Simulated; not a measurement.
# AuHo2Sb, PBE: a self-consistent calculation at fixed positions

Program: an electronic-structure code (development build), plane waves with its own PAW datasets. The cell is a known structure type with other elements put in, then strained and with its atoms displaced. It was generated, and needn't be a real material.

## Input

Lengths are in Å, energies in eV and positions fractional. Keys for the starting density, mixing and convergence are left out.

```yaml
crystal:
  lattice:
    - [0.00107, 3.711701, 3.715215]
    - [3.709779, 0.005904, 3.710381]
    - [3.714606, 3.711694, 0.001077]
  atoms:
    - { symbol: Au, position: [0.747857, 0.715043, 0.786127] }
    - { symbol: Ho, position: [0.475394, 0.56304, 0.444407] }
    - { symbol: Sb, position: [0.995298, 0.992772, 0.977831] }
    - { symbol: Ho, position: [0.333689, 0.284584, 0.15388] }
kpoints:
  mp_grid: { grid: [4, 4, 4], shift: [0.0, 0.0, 0.0] }
magnetization:
  spin_polarized: false
scf:
  occupations: { method: fermi_dirac }
  lower_state_search: "off"
hamiltonian:
  pseudopotentials: { kind: paw }
  xc: pbe
basis:
  ecutwfc: 420
```

## Result

- Free energy: -42269.4196 eV per cell, -10567.3549 eV per atom (its zero depends on the PAW datasets)
- Energy extrapolated to zero smearing: -42268.8004 eV per cell
- Valence electrons: 76
- k-points at the start of the run: 36
- Spin: not polarised

Electrons near each atom are the smooth valence density's integral over a sphere (radii in Å: Au 1.40, Ho 1.40, Sb 1.40). The spheres may overlap, only waves up to 11 Å⁻¹ are summed, and the values aren't ionic charges.

| Atom | Electrons |
|---|---|
| Au 1 | 17.82 |
| Ho 2 | 19.05 |
| Sb 3 | 13.13 |
| Ho 4 | 19.12 |

Long-wave Fourier components of the smooth valence density, as its integral over the cell times exp(-iG·r), in electrons:

| h k l | d, Å | Re | Im |
|---|---|---|---|
| 1 1 1 | 4.288 | -2.90 | 2.08 |
| 1 0 0 | 4.286 | -13.5 | -1.56 |
| 0 0 1 | 4.286 | 8.50 | -3.15 |
| 0 1 0 | 4.279 | -10.7 | 5.34 |
| 1 1 0 | 3.712 | 0.64 | 4.39 |
| 0 1 1 | 3.712 | -2.42 | -4.56 |
| 1 0 1 | 3.709 | -5.08 | 10.9 |
| 1 0 -1 | 2.626 | 35.1 | -11.9 |
| 2 1 1 | 2.626 | 39.5 | -2.31 |
| 1 1 2 | 2.626 | 39.5 | 11.4 |
| 1 2 1 | 2.623 | 40.9 | -3.51 |
| 0 1 -1 | 2.622 | 34.4 | -13.7 |
| 1 -1 0 | 2.621 | 40.1 | 0.53 |
| 2 1 0 | 2.240 | 8.20 | -3.28 |

This state isn't known to be the ground state.
